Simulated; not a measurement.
# F6VHf, PBEsol +U: a self-consistent calculation at fixed positions

Program: an electronic-structure code (development build), plane waves with its own PAW datasets. The cell is strained, with displaced atoms. It was generated, and needn't be a real material.

## Input

Lengths are in Å, energies in eV and positions fractional. Keys for the starting density, mixing and convergence are left out.

```yaml
crystal:
  lattice:
    - [0.096093, 4.128704, 3.831815]
    - [3.995378, 0.111558, 3.81635]
    - [4.019454, 4.137315, 0.087482]
  atoms:
    - { symbol: F, position: [0.236755, 0.238235, 0.762736] }
    - { symbol: F, position: [0.76202, 0.722049, 0.259293] }
    - { symbol: F, position: [0.749851, 0.243749, 0.252973] }
    - { symbol: F, position: [0.244471, 0.770004, 0.738082] }
    - { symbol: F, position: [0.230559, 0.779091, 0.238988] }
    - { symbol: F, position: [0.753845, 0.252366, 0.753136] }
    - { symbol: V, position: [0.493135, 0.506148, 0.501497], spin: 2.0 }
    - { symbol: Hf, position: [0.99567, 0.99105, 0.006584] }
kpoints:
  mp_grid: { grid: [4, 4, 4], shift: [0.0, 0.0, 0.0] }
magnetization:
  spin_polarized: true
scf:
  occupations: { method: tetrahedron }
  lower_state_search: "off"
hamiltonian:
  pseudopotentials: { kind: paw }
  xc: pbesol
  hubbard: { projectors: atomic, sites: [{ species: V, l: d, u_eff: 4.72 }] }
basis:
  ecutwfc: 420
```

## Result

- Free energy: -23292.0560 eV per cell, -2911.5070 eV per atom (its zero depends on the PAW datasets)
- Valence electrons: 81
- k-points at the start of the run: 36
- Spin: collinear
- Total spin moment of the cell: about 3.0 μB

Electrons near each atom are the smooth valence density's integral over a sphere (radii in Å: F 0.96, V 1.40, Hf 1.40). The spheres may overlap, only waves up to 11 Å⁻¹ are summed, and the values aren't ionic charges. The spin moments are the program's own, from other spheres that don't overlap.

| Atom | Electrons | Spin moment, μB |
|---|---|---|
| F 1 | 6.86 | 0.00 |
| F 2 | 6.87 | 0.01 |
| F 3 | 6.78 | 0.00 |
| F 4 | 6.80 | 0.00 |
| F 5 | 6.79 | 0.00 |
| F 6 | 6.76 | 0.00 |
| V 7 | 12.73 | 2.02 |
| Hf 8 | 25.17 | 0.01 |

Eigenvalues of the Hubbard occupation matrices (spin up; spin down):

- V 7 3d: 0.20 0.26 0.99 0.99 0.99; 0.06 0.07 0.08 0.18 0.23

Long-wave Fourier components of the smooth valence density, as its integral over the cell times exp(-iG·r), in electrons:

| h k l | d, Å | Re | Im |
|---|---|---|---|
| 1 1 1 | 4.654 | 11.7 | 0.94 |
| 0 0 1 | 4.515 | 10.8 | -0.76 |
| 1 0 0 | 4.508 | 12.9 | 0.21 |
| 0 1 0 | 4.487 | 12.2 | 1.29 |
| 1 0 1 | 4.075 | 42.4 | -1.11 |
| 0 1 1 | 3.958 | 41.8 | -0.21 |
| 1 1 0 | 3.779 | 41.2 | -0.80 |
| 1 1 2 | 2.882 | 14.3 | -0.54 |
| 2 1 1 | 2.807 | 14.1 | 0.75 |
| 1 -1 0 | 2.798 | 14.1 | -3.28 |
| 1 2 1 | 2.758 | 13.9 | -1.52 |
| 0 1 -1 | 2.736 | 13.9 | -0.11 |
| 1 0 -1 | 2.709 | 13.6 | 1.13 |
| 2 1 2 | 2.476 | 6.77 | 0.13 |

This state isn't known to be the ground state.
